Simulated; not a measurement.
# H2Rh4O8, r2SCAN: a self-consistent calculation at fixed positions

Program: an electronic-structure code (development build), plane waves with its own PAW datasets. The cell is a known structure type with other elements put in, at an estimated volume. It was generated, and needn't be a real material.

## Input

Lengths are in Å, energies in eV and positions fractional. Keys for the starting density, mixing and convergence are left out.

```yaml
crystal:
  lattice:
    - [0.0, 4.915226, 0.0]
    - [4.990397, -2.457613, 0.0]
    - [2.646074, 0.0, -5.488329]
  atoms:
    - { symbol: H, position: [0.17558, 0.35116, 0.77329] }
    - { symbol: H, position: [0.82442, 0.64884, 0.22671] }
    - { symbol: Rh, position: [0.8453, 0.6906, 0.745] }
    - { symbol: Rh, position: [0.1547, 0.3094, 0.255] }
    - { symbol: Rh, position: [0.5094, 0.0188, 0.7648] }
    - { symbol: Rh, position: [0.4906, 0.9812, 0.2352] }
    - { symbol: O, position: [0.3333, 0.6666, 0.6176] }
    - { symbol: O, position: [0.6667, 0.3334, 0.3824] }
    - { symbol: O, position: [0.0878, 0.1756, 0.6382] }
    - { symbol: O, position: [0.9122, 0.8244, 0.3618] }
    - { symbol: O, position: [0.3764, 0.286, 0.9215] }
    - { symbol: O, position: [0.0904, 0.714, 0.0785] }
    - { symbol: O, position: [0.6236, 0.714, 0.0785] }
    - { symbol: O, position: [0.9096, 0.286, 0.9215] }
kpoints:
  mp_grid: { grid: [4, 4, 4], shift: [0.0, 0.0, 0.0] }
magnetization:
  spin_polarized: false
scf:
  occupations: { method: fermi_dirac, width: 0.0158 }
  lower_state_search: "off"
hamiltonian:
  pseudopotentials: { kind: paw }
  xc: r2scan
basis:
  ecutwfc: 500
```

## Result

- Free energy: -30216.7298 eV per cell, -2158.3378 eV per atom (its zero depends on the PAW datasets)
- Energy extrapolated to zero smearing: -30216.7227 eV per cell
- Valence electrons: 118
- k-points at the start of the run: 24
- Spin: not polarised

Electrons near each atom are the smooth valence density's integral over a sphere (radii in Å: H 0.66, Rh 1.40, O 0.95). The spheres may overlap, only waves up to 11 Å⁻¹ are summed, and the values aren't ionic charges.

| Atom | Electrons |
|---|---|
| H 1 | 0.62 |
| H 2 | 0.62 |
| Rh 3 | 15.82 |
| Rh 4 | 15.82 |
| Rh 5 | 15.82 |
| Rh 6 | 15.82 |
| O 7 | 5.49 |
| O 8 | 5.49 |
| O 9 | 5.50 |
| O 10 | 5.50 |
| O 11 | 5.52 |
| O 12 | 5.52 |
| O 13 | 5.52 |
| O 14 | 5.52 |

Long-wave Fourier components of the smooth valence density, as its integral over the cell times exp(-iG·r), in electrons:

| h k l | d, Å | Re | Im |
|---|---|---|---|
| 0 0 1 | 5.488 | 6.08 | 0.00 |
| 0 1 1 | 4.589 | -10.8 | 0.00 |
| 0 1 0 | 4.495 | 10.8 | 0.00 |
| 1 0 0 | 4.313 | -5.87 | 0.00 |
| 1 -1 0 | 4.313 | -5.87 | 0.00 |
| 1 0 1 | 3.797 | -13.6 | 0.00 |
| 1 -1 -1 | 3.797 | -13.6 | 0.00 |
| 1 0 -1 | 3.092 | 5.82 | 0.00 |
| 1 -1 1 | 3.092 | 5.82 | 0.00 |
| 0 1 2 | 2.990 | 0.34 | 0.00 |
| 0 1 -1 | 2.912 | 6.70 | 0.00 |
| 0 0 2 | 2.744 | -31.1 | 0.00 |
| 1 1 1 | 2.741 | -9.57 | 0.00 |
| 1 -2 -1 | 2.741 | -9.57 | 0.00 |

This state isn't known to be the ground state.
